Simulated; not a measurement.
# As2Cs2H4O8, a composed functional: a self-consistent calculation at fixed positions

Program: an electronic-structure code (development build), plane waves with its own PAW datasets. The cell is strained, with displaced atoms. It was generated, and needn't be a real material.

## Input

Lengths are in Å, energies in eV and positions fractional. Keys for the starting density, mixing and convergence are left out.

```yaml
crystal:
  lattice:
    - [-0.012809, 5.637799, 3.99475]
    - [-0.035173, -5.647812, 4.008875]
    - [5.908877, 0.016604, -4.036918]
  atoms:
    - { symbol: As, position: [0.006876, 0.006326, 0.994153] }
    - { symbol: As, position: [0.751266, 0.258574, 0.506653] }
    - { symbol: Cs, position: [0.498927, 0.517582, 0.018207] }
    - { symbol: Cs, position: [0.25603, 0.72679, 0.504265] }
    - { symbol: H, position: [0.01511, 0.662027, 0.936642] }
    - { symbol: H, position: [0.733521, 0.081183, 0.083474] }
    - { symbol: H, position: [0.844627, 0.982144, 0.584291] }
    - { symbol: H, position: [0.378822, 0.245655, 0.420286] }
    - { symbol: O, position: [0.19863, 0.260448, 0.223557] }
    - { symbol: O, position: [0.031611, 0.998311, 0.754724] }
    - { symbol: O, position: [0.739556, 0.268652, 0.268286] }
    - { symbol: O, position: [0.032825, 0.472815, 0.74708] }
    - { symbol: O, position: [0.038559, 0.786444, 0.069171] }
    - { symbol: O, position: [0.722557, 0.962469, 0.926069] }
    - { symbol: O, position: [0.700909, 0.954016, 0.426778] }
    - { symbol: O, position: [0.531886, 0.281582, 0.55601] }
kpoints:
  mp_grid: { grid: [3, 3, 3], shift: [0.5, 0.0, 0.0] }
magnetization:
  spin_polarized: false
scf:
  occupations: { method: gaussian, width: 0.1472 }
  lower_state_search: "off"
hamiltonian:
  pseudopotentials: { kind: paw }
  xc: { exchange: pbe, correlation: pbe }
basis:
  ecutwfc: 420
```

## Result

- Free energy: -25658.0205 eV per cell, -1603.6263 eV per atom (its zero depends on the PAW datasets)
- Energy extrapolated to zero smearing: -25658.0205 eV per cell
- Valence electrons: 100
- k-points at the start of the run: 14
- Spin: not polarised

Electrons near each atom are the smooth valence density's integral over a sphere (radii in Å: As 1.40, Cs 1.40, H 0.66, O 0.95). The spheres may overlap, only waves up to 11 Å⁻¹ are summed, and the values aren't ionic charges.

| Atom | Electrons |
|---|---|
| As 1 | 16.19 |
| As 2 | 15.92 |
| Cs 3 | 6.69 |
| Cs 4 | 6.69 |
| H 5 | 1.08 |
| H 6 | 0.78 |
| H 7 | 0.78 |
| H 8 | 0.84 |
| O 9 | 5.80 |
| O 10 | 5.69 |
| O 11 | 5.73 |
| O 12 | 5.64 |
| O 13 | 5.86 |
| O 14 | 5.81 |
| O 15 | 5.73 |
| O 16 | 5.87 |

Long-wave Fourier components of the smooth valence density, as its integral over the cell times exp(-iG·r), in electrons:

| h k l | d, Å | Re | Im |
|---|---|---|---|
| 0 0 1 | 5.885 | 0.15 | 0.07 |
| 0 1 -1 | 5.743 | 16.5 | 15.9 |
| 1 0 -1 | 5.722 | 17.5 | -18.1 |
| 1 0 0 | 5.686 | 16.7 | 15.4 |
| 0 1 0 | 5.685 | 16.0 | -16.0 |
| 1 -1 0 | 5.643 | 0.25 | 3.38 |
| 1 -1 1 | 4.081 | 32.8 | 0.74 |
| 1 -1 -1 | 4.065 | 33.1 | 0.48 |
| 1 1 -1 | 4.002 | 0.60 | -1.55 |
| 0 1 -2 | 3.382 | 14.9 | -4.01 |
| 1 0 -2 | 3.373 | 2.85 | 15.0 |
| 1 0 1 | 3.350 | 17.7 | -3.61 |
| 0 1 1 | 3.346 | 4.36 | 16.4 |
| 1 1 -2 | 3.328 | 28.0 | 18.2 |

This state isn't known to be the ground state.
